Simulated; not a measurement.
# Li2HfTeO6, a composed functional: a self-consistent calculation at fixed positions

Program: an electronic-structure code (development build), plane waves with its own PAW datasets. The cell is a known structure type with other elements put in, then strained and with its atoms displaced. It was generated, and needn't be a real material.

## Input

Lengths are in Å, energies in eV and positions fractional. Keys for the starting density, mixing and convergence are left out.

```yaml
crystal:
  lattice:
    - [2.760154, 4.566485, -0.06903]
    - [-2.62933, 4.490953, -0.120194]
    - [-2.627276, 1.374303, 4.536448]
  atoms:
    - { symbol: Li, position: [0.30761, 0.431423, 0.855128] }
    - { symbol: Li, position: [0.763982, 0.512653, 0.282388] }
    - { symbol: Hf, position: [0.992645, 0.992383, 0.011699] }
    - { symbol: Te, position: [0.496633, 0.00425, 0.488558] }
    - { symbol: O, position: [0.107477, 0.187598, 0.194425] }
    - { symbol: O, position: [0.671178, 0.914913, 0.247173] }
    - { symbol: O, position: [0.359653, 0.508891, 0.193431] }
    - { symbol: O, position: [0.225577, 0.132831, 0.723857] }
    - { symbol: O, position: [0.638771, 0.467075, 0.751033] }
    - { symbol: O, position: [0.875709, 0.882011, 0.739148] }
kpoints:
  mp_grid: { grid: [4, 5, 4], shift: [0.0, 0.0, 0.0] }
magnetization:
  spin_polarized: false
scf:
  occupations: { method: fermi_dirac }
  lower_state_search: "off"
hamiltonian:
  pseudopotentials: { kind: paw }
  xc: { exchange: b88, correlation: vwn5 }
basis:
  ecutwfc: 420
```

## Result

- Free energy: -26781.3780 eV per cell, -2678.1378 eV per atom (its zero depends on the PAW datasets)
- Energy extrapolated to zero smearing: -26781.3780 eV per cell
- Valence electrons: 84
- k-points at the start of the run: 42
- Spin: not polarised

Electrons near each atom are the smooth valence density's integral over a sphere (radii in Å: Li 1.40, Hf 1.40, Te 1.40, O 0.95). The spheres may overlap, only waves up to 11 Å⁻¹ are summed, and the values aren't ionic charges.

| Atom | Electrons |
|---|---|
| Li 1 | 3.28 |
| Li 2 | 3.27 |
| Hf 3 | 24.64 |
| Te 4 | 14.87 |
| O 5 | 5.81 |
| O 6 | 5.97 |
| O 7 | 5.78 |
| O 8 | 5.71 |
| O 9 | 5.76 |
| O 10 | 5.79 |

Long-wave Fourier components of the smooth valence density, as the integral over the cell of the density times exp(-iG·r), in electrons:

| h k l | d, Å | Re | Im |
|---|---|---|---|
| 0 0 1 | 4.590 | 12.8 | -2.22 |
| 1 0 0 | 4.433 | 7.96 | 0.64 |
| 1 1 0 | 4.353 | 7.23 | 1.45 |
| 0 1 1 | 4.289 | 7.03 | -1.50 |
| 1 0 -1 | 3.883 | 31.1 | -3.74 |
| 0 1 0 | 3.878 | 30.1 | -3.37 |
| 1 1 1 | 3.709 | 31.0 | 6.53 |
| 1 1 -1 | 2.797 | 26.1 | 0.31 |
| 1 0 1 | 2.769 | 23.3 | -0.86 |
| 0 1 2 | 2.700 | 20.7 | -1.03 |
| 1 -1 -1 | 2.693 | 13.9 | -0.32 |
| 2 1 0 | 2.665 | 17.9 | 0.06 |
| 1 2 1 | 2.600 | 17.5 | -0.54 |
| 0 1 -1 | 2.400 | 4.61 | 0.36 |

This state isn't known to be the ground state.
